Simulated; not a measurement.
# Ru2O2S2La2, HSE06: a self-consistent calculation at fixed positions

Program: an electronic-structure code (development build), plane waves with its own PAW datasets. The cell is a known structure type with other elements put in, at an estimated volume. It was generated, and needn't be a real material.

## Input

Lengths are in Å, energies in eV and positions fractional. Keys for the starting density, mixing and convergence are left out.

```yaml
crystal:
  lattice:
    - [3.90819, 0.0, 0.0]
    - [0.0, 3.90819, 0.0]
    - [0.0, 0.0, 8.7225]
  atoms:
    - { symbol: Ru, position: [0.75, 0.25, 0.5] }
    - { symbol: Ru, position: [0.25, 0.75, 0.5] }
    - { symbol: O, position: [0.75, 0.25, 0.0] }
    - { symbol: O, position: [0.25, 0.75, 0.0] }
    - { symbol: S, position: [0.25, 0.25, 0.6929] }
    - { symbol: S, position: [0.75, 0.75, 0.3071] }
    - { symbol: La, position: [0.25, 0.25, 0.1356] }
    - { symbol: La, position: [0.75, 0.75, 0.8644] }
kpoints:
  mp_grid: { grid: [3, 3, 1], shift: [0, 0, 0] }
magnetization:
  spin_polarized: false
scf:
  occupations: { method: fermi_dirac }
hamiltonian:
  pseudopotentials: { kind: paw }
  xc: hse06
basis:
  ecutwfc: 420
```

## Result

The hybrid ran on the mesh above. Its free energy and density were then corrected to a 5×5×2 mesh, by adding the change that a PBE run showed between the two meshes.

- Free energy: -27217.5483 eV per cell, -3402.1935 eV per atom (its zero depends on the PAW datasets)
- Valence electrons: 78
- k-points at the start of the run: 3
- Spin: not polarised

Electrons near each atom are the smooth valence density's integral over a sphere (radii in Å: Ru 1.40, O 0.95, S 1.32, La 1.40). The spheres may overlap, only waves up to 11 Å⁻¹ are summed, and the values aren't ionic charges.

| Atom | Electrons |
|---|---|
| Ru 1 | 15.05 |
| Ru 2 | 15.05 |
| O 3 | 5.84 |
| O 4 | 5.84 |
| S 5 | 5.38 |
| S 6 | 5.38 |
| La 7 | 8.38 |
| La 8 | 8.38 |

Long-wave Fourier components of the smooth valence density, as its integral over the cell times exp(-iG·r), in electrons:

| h k l | d, Å | Re | Im |
|---|---|---|---|
| 0 0 1 | 8.723 | -9.55 | 0.00 |
| 0 0 2 | 4.361 | 27.8 | 0.00 |
| 0 1 1 | 3.567 | -1.65 | 0.00 |
| 0 1 -1 | 3.567 | 1.65 | 0.00 |
| 1 0 1 | 3.567 | -1.65 | 0.00 |
| 1 0 -1 | 3.567 | 1.65 | 0.00 |
| 0 1 2 | 2.910 | -10.7 | 0.00 |
| 0 1 -2 | 2.910 | 10.7 | 0.00 |
| 1 0 2 | 2.910 | -10.7 | 0.00 |
| 1 0 -2 | 2.910 | 10.7 | 0.00 |
| 0 0 3 | 2.908 | -11.8 | 0.00 |
| 1 1 0 | 2.764 | 15.1 | 0.00 |
| 1 -1 0 | 2.764 | -15.1 | 0.00 |
| 1 1 1 | 2.634 | -11.3 | 0.00 |

This state isn't known to be the ground state.
